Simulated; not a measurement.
# In2ZnTe4, r2SCAN: a self-consistent calculation at fixed positions

Program: an electronic-structure code (development build), plane waves with its own PAW datasets. The cell is a known structure type with other elements put in, at an estimated volume. It was generated, and needn't be a real material.

## Input

Lengths are in Å, energies in eV and positions fractional. Keys for the starting density, mixing and convergence are left out.

```yaml
crystal:
  lattice:
    - [0.0, 6.109208, 0.0]
    - [6.109208, 0.0, 0.0]
    - [3.054604, 3.054604, -6.221767]
  atoms:
    - { symbol: In, position: [0.5, 0.5, 0.0], spin: 0.1429 }
    - { symbol: Zn, position: [0.0, 0.0, 0.0], spin: 0.1429 }
    - { symbol: In, position: [0.75, 0.25, 0.5], spin: 0.1429 }
    - { symbol: Te, position: [0.375, 0.375, 0.75], spin: 0.1429 }
    - { symbol: Te, position: [0.625, 0.125, 0.25], spin: 0.1429 }
    - { symbol: Te, position: [0.875, 0.875, 0.75], spin: 0.1429 }
    - { symbol: Te, position: [0.125, 0.625, 0.25], spin: 0.1429 }
kpoints:
  mp_grid: { grid: [4, 4, 3], shift: [0.0, 0.0, 0.0] }
magnetization:
  spin_polarized: true
scf:
  occupations: { method: fermi_dirac, width: 0.0394 }
hamiltonian:
  pseudopotentials: { kind: paw }
  xc: r2scan
basis:
  ecutwfc: 500
total_charge: -1.0
```

## Result

- Free energy: -42522.3068 eV per cell, -6074.6153 eV per atom (its zero depends on the PAW datasets)
- Energy extrapolated to zero smearing: -42522.2933 eV per cell
- Valence electrons: 103
- k-points at the start of the run: 26
- Spin: collinear, with every site's spin moment under 0.01 μB

Electrons near each atom are the smooth valence density's integral over a sphere (radii in Å: In 1.40, Zn 1.40, Te 1.40). The spheres may overlap, only waves up to 11 Å⁻¹ are summed, and the values aren't ionic charges.

| Atom | Electrons |
|---|---|
| In 1 | 11.73 |
| Zn 2 | 11.27 |
| In 3 | 11.70 |
| Te 4 | 14.31 |
| Te 5 | 14.31 |
| Te 6 | 14.31 |
| Te 7 | 14.31 |

Long-wave Fourier components of the smooth valence density, as its integral over the cell times exp(-iG·r), in electrons:

| h k l | d, Å | Re | Im |
|---|---|---|---|
| 0 0 1 | 6.222 | 10.8 | 0.00 |
| 0 1 0 | 5.484 | -0.13 | -10.6 |
| 0 1 1 | 5.484 | -0.13 | 10.6 |
| 1 0 0 | 5.484 | -0.13 | 10.6 |
| 1 0 1 | 5.484 | -0.13 | -10.6 |
| 1 1 1 | 4.320 | 9.77 | 0.00 |
| 1 -1 0 | 4.320 | 9.77 | 0.00 |
| 1 1 0 | 3.548 | 26.3 | 43.1 |
| 1 1 2 | 3.548 | 26.3 | -43.0 |
| 1 -1 1 | 3.548 | 26.3 | 43.1 |
| 1 -1 -1 | 3.548 | 26.3 | -43.1 |
| 0 1 2 | 3.432 | 0.63 | -8.25 |
| 0 1 -1 | 3.432 | 0.63 | 8.25 |
| 1 0 2 | 3.432 | 0.63 | 8.25 |

This state isn't known to be the ground state.
